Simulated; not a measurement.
# VN2Cl2, HSE06: a self-consistent calculation at fixed positions

Program: an electronic-structure code (development build), plane waves with its own PAW datasets. The cell is a known structure type with other elements put in, at an estimated volume. It was generated, and needn't be a real material.

## Input

Lengths are in Å, energies in eV and positions fractional. Keys for the starting density, mixing and convergence are left out.

```yaml
crystal:
  lattice:
    - [3.91122779, 3.96419785, 0.0]
    - [3.91122779, -3.96419785, 0.0]
    - [0.0, 0.0, -3.78715216]
  atoms:
    - { symbol: V, position: [0.0, 0.0, 0.0], spin: 2.0 }
    - { symbol: "N", position: [0.25, 0.75, 0.0], spin: 0.0 }
    - { symbol: "N", position: [0.75, 0.25, 0.0], spin: 0.0 }
    - { symbol: Cl, position: [0.226, 0.226, 0.5], spin: 0.0 }
    - { symbol: Cl, position: [0.774, 0.774, 0.5], spin: 0.0 }
kpoints:
  mp_grid: { grid: [3, 3, 5], shift: [0, 0, 0] }
magnetization:
  spin_polarized: true
scf:
  occupations: { method: fermi_dirac, width: 0.048 }
hamiltonian:
  pseudopotentials: { kind: paw }
  xc: hse06
basis:
  ecutwfc: 420
```

## Result

- Free energy: -5835.1446 eV per cell, -1167.0289 eV per atom (its zero depends on the PAW datasets)
- Energy extrapolated to zero smearing: -5835.1446 eV per cell
- Valence electrons: 37
- k-points at the start of the run: 12
- Spin: collinear
- Total spin moment of the cell: about -3.0 μB

Electrons near each atom are the smooth valence density's integral over a sphere (radii in Å: V 1.40, N 1.02, Cl 1.28). The spheres may overlap, only waves up to 11 Å⁻¹ are summed, and the values aren't ionic charges. The spin moments are the program's own, from other spheres that don't overlap.

| Atom | Electrons | Spin moment, μB |
|---|---|---|
| V 1 | 12.04 | 1.50 |
| N 2 | 4.26 | -1.77 |
| N 3 | 4.26 | -1.77 |
| Cl 4 | 6.17 | -0.11 |
| Cl 5 | 6.17 | -0.11 |

Long-wave Fourier components of the smooth valence density, as its integral over the cell times exp(-iG·r), in electrons:

| h k l | d, Å | Re | Im |
|---|---|---|---|
| 0 1 0 | 5.568 | 12.6 | 0.00 |
| 1 0 0 | 5.568 | 12.6 | 0.00 |
| 1 -1 0 | 3.964 | 11.2 | 0.00 |
| 1 1 0 | 3.911 | 8.34 | 0.00 |
| 0 0 1 | 3.787 | 7.78 | 0.00 |
| 0 1 1 | 3.131 | 7.31 | 0.00 |
| 0 1 -1 | 3.131 | 7.29 | 0.00 |
| 1 0 1 | 3.131 | 7.29 | 0.00 |
| 1 0 -1 | 3.131 | 7.31 | 0.00 |
| 0 2 0 | 2.784 | -4.09 | 0.00 |
| 2 0 0 | 2.784 | -4.09 | 0.00 |
| 1 -1 1 | 2.738 | -4.31 | 0.00 |
| 1 -1 -1 | 2.738 | -4.28 | 0.00 |
| 1 1 1 | 2.721 | 19.4 | 0.00 |

This state isn't known to be the ground state. A hybrid can settle in a wrong state on a partly filled d or f shell, so these values are doubtful.
